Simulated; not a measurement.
# CuO2Ca2Br2, LDA: a self-consistent calculation at fixed positions

Program: an electronic-structure code (development build), plane waves with its own PAW datasets. The cell is a known structure type with other elements put in, at an estimated volume. It was generated, and needn't be a real material.

## Input

Lengths are in Å, energies in eV and positions fractional. Keys for the starting density, mixing and convergence are left out.

```yaml
crystal:
  lattice:
    - [0.0, 4.02839, 0.0]
    - [4.02839, 0.0, 0.0]
    - [2.014195, 2.014195, -7.802011]
  atoms:
    - { symbol: Cu, position: [0.0, 0.0, 0.0] }
    - { symbol: O, position: [0.5, 0.0, 0.0] }
    - { symbol: O, position: [0.0, 0.5, 0.0] }
    - { symbol: Ca, position: [0.3957, 0.3957, 0.2086] }
    - { symbol: Ca, position: [0.6043, 0.6043, 0.7914] }
    - { symbol: Br, position: [0.1826, 0.1826, 0.6348] }
    - { symbol: Br, position: [0.8174, 0.8174, 0.3652] }
kpoints:
  mp_grid: { grid: [5, 5, 3], shift: [0.5, 0.5, 0.0] }
magnetization:
  spin_polarized: false
scf:
  occupations: { method: fermi_dirac }
  lower_state_search: "off"
hamiltonian:
  pseudopotentials: { kind: paw }
  xc: lda
basis:
  ecutwfc: 420
```

## Result

- Free energy: -16607.5296 eV per cell, -2372.5042 eV per atom (its zero depends on the PAW datasets)
- Energy extrapolated to zero smearing: -16607.5040 eV per cell
- Valence electrons: 65
- k-points at the start of the run: 24
- Spin: not polarised

Electrons near each atom are the smooth valence density's integral over a sphere (radii in Å: Cu 1.40, O 0.95, Ca 1.40, Br 1.40). The spheres may overlap, only waves up to 11 Å⁻¹ are summed, and the values aren't ionic charges.

| Atom | Electrons |
|---|---|
| Cu 1 | 18.84 |
| O 2 | 5.59 |
| O 3 | 5.59 |
| Ca 4 | 8.39 |
| Ca 5 | 8.39 |
| Br 6 | 6.10 |
| Br 7 | 6.10 |

Long-wave Fourier components of the smooth valence density, as its integral over the cell times exp(-iG·r), in electrons:

| h k l | d, Å | Re | Im |
|---|---|---|---|
| 0 0 1 | 7.802 | 26.2 | 0.00 |
| 0 0 2 | 3.901 | 13.5 | 0.00 |
| 0 1 0 | 3.901 | 8.69 | 0.00 |
| 0 1 1 | 3.901 | 8.69 | 0.00 |
| 1 0 0 | 3.901 | 8.69 | 0.00 |
| 1 0 1 | 3.901 | 8.69 | 0.00 |
| 0 1 2 | 3.185 | 13.2 | 0.00 |
| 0 1 -1 | 3.185 | 13.2 | 0.00 |
| 1 0 2 | 3.185 | 13.2 | 0.00 |
| 1 0 -1 | 3.185 | 13.2 | 0.00 |
| 1 1 1 | 2.849 | 21.3 | 0.00 |
| 1 -1 0 | 2.849 | 21.3 | 0.00 |
| 1 1 0 | 2.676 | 5.10 | 0.00 |
| 1 1 2 | 2.676 | 5.10 | 0.00 |

This state isn't known to be the ground state.
